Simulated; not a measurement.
# N3Ca3B, a composed functional: a self-consistent calculation at fixed positions

Program: an electronic-structure code (development build), plane waves with its own PAW datasets. The cell matches entry 1511018 of the Crystallography Open Database, at 1.000 times its volume per atom.

## Input

Lengths are in Å, energies in eV and positions fractional. Keys for the starting density, mixing and convergence are left out.

```yaml
crystal:
  lattice:
    - [3.549692, 0.0, 0.0]
    - [0.0, 3.549692, 0.0]
    - [0.0, 0.0, 8.214275]
  atoms:
    - { symbol: "N", position: [0.0, 0.0, 0.3354] }
    - { symbol: "N", position: [0.0, 0.0, 0.6646] }
    - { symbol: Ca, position: [0.5, 0.5, 0.2778] }
    - { symbol: Ca, position: [0.5, 0.5, 0.7222] }
    - { symbol: "N", position: [0.5, 0.5, 0.0] }
    - { symbol: Ca, position: [0.0, 0.0, 0.0] }
    - { symbol: B, position: [0.0, 0.0, 0.5] }
kpoints:
  mp_grid: { grid: [3, 3, 1], shift: [0, 0, 0] }
magnetization:
  spin_polarized: false
scf:
  occupations: { method: gaussian, width: 0.1236 }
hamiltonian:
  pseudopotentials: { kind: paw }
  xc:
    exchange: pbe
    correlation: pbe
    exx: { coeff: 0.338, omega: 0.182 }
basis:
  ecutwfc: 420
```

## Result

The hybrid ran on the mesh above. Its free energy and density were then corrected to a 5×5×3 mesh, by adding the change that a PBE run showed between the two meshes.

- Free energy: -6768.8484 eV per cell, -966.9783 eV per atom (its zero depends on the PAW datasets)
- Valence electrons: 48
- k-points at the start of the run: 3
- Spin: not polarised

Electrons near each atom are the smooth valence density's integral over a sphere (radii in Å: N 1.02, Ca 1.40, B 1.15). The spheres may overlap, only waves up to 11 Å⁻¹ are summed, and the values aren't ionic charges.

| Atom | Electrons |
|---|---|
| N 1 | 5.12 |
| N 2 | 5.12 |
| Ca 3 | 8.59 |
| Ca 4 | 8.59 |
| N 5 | 4.82 |
| Ca 6 | 8.55 |
| B 7 | 4.35 |

Long-wave Fourier components of the smooth valence density, as its integral over the cell times exp(-iG·r), in electrons:

| h k l | d, Å | Re | Im |
|---|---|---|---|
| 0 0 1 | 8.214 | 3.36 | 0.00 |
| 0 0 2 | 4.107 | -3.96 | 0.00 |
| 0 1 0 | 3.550 | -0.92 | 0.00 |
| 1 0 0 | 3.550 | -0.92 | 0.00 |
| 0 1 1 | 3.259 | -1.12 | 0.00 |
| 0 1 -1 | 3.259 | -1.12 | 0.00 |
| 1 0 1 | 3.259 | -1.12 | 0.00 |
| 1 0 -1 | 3.259 | -1.12 | 0.00 |
| 0 0 3 | 2.738 | 19.6 | 0.00 |
| 0 1 2 | 2.686 | 9.57 | 0.00 |
| 0 1 -2 | 2.686 | 9.57 | 0.00 |
| 1 0 2 | 2.686 | 9.57 | 0.00 |
| 1 0 -2 | 2.686 | 9.57 | 0.00 |
| 1 1 0 | 2.510 | 24.1 | 0.00 |

This state isn't known to be the ground state.
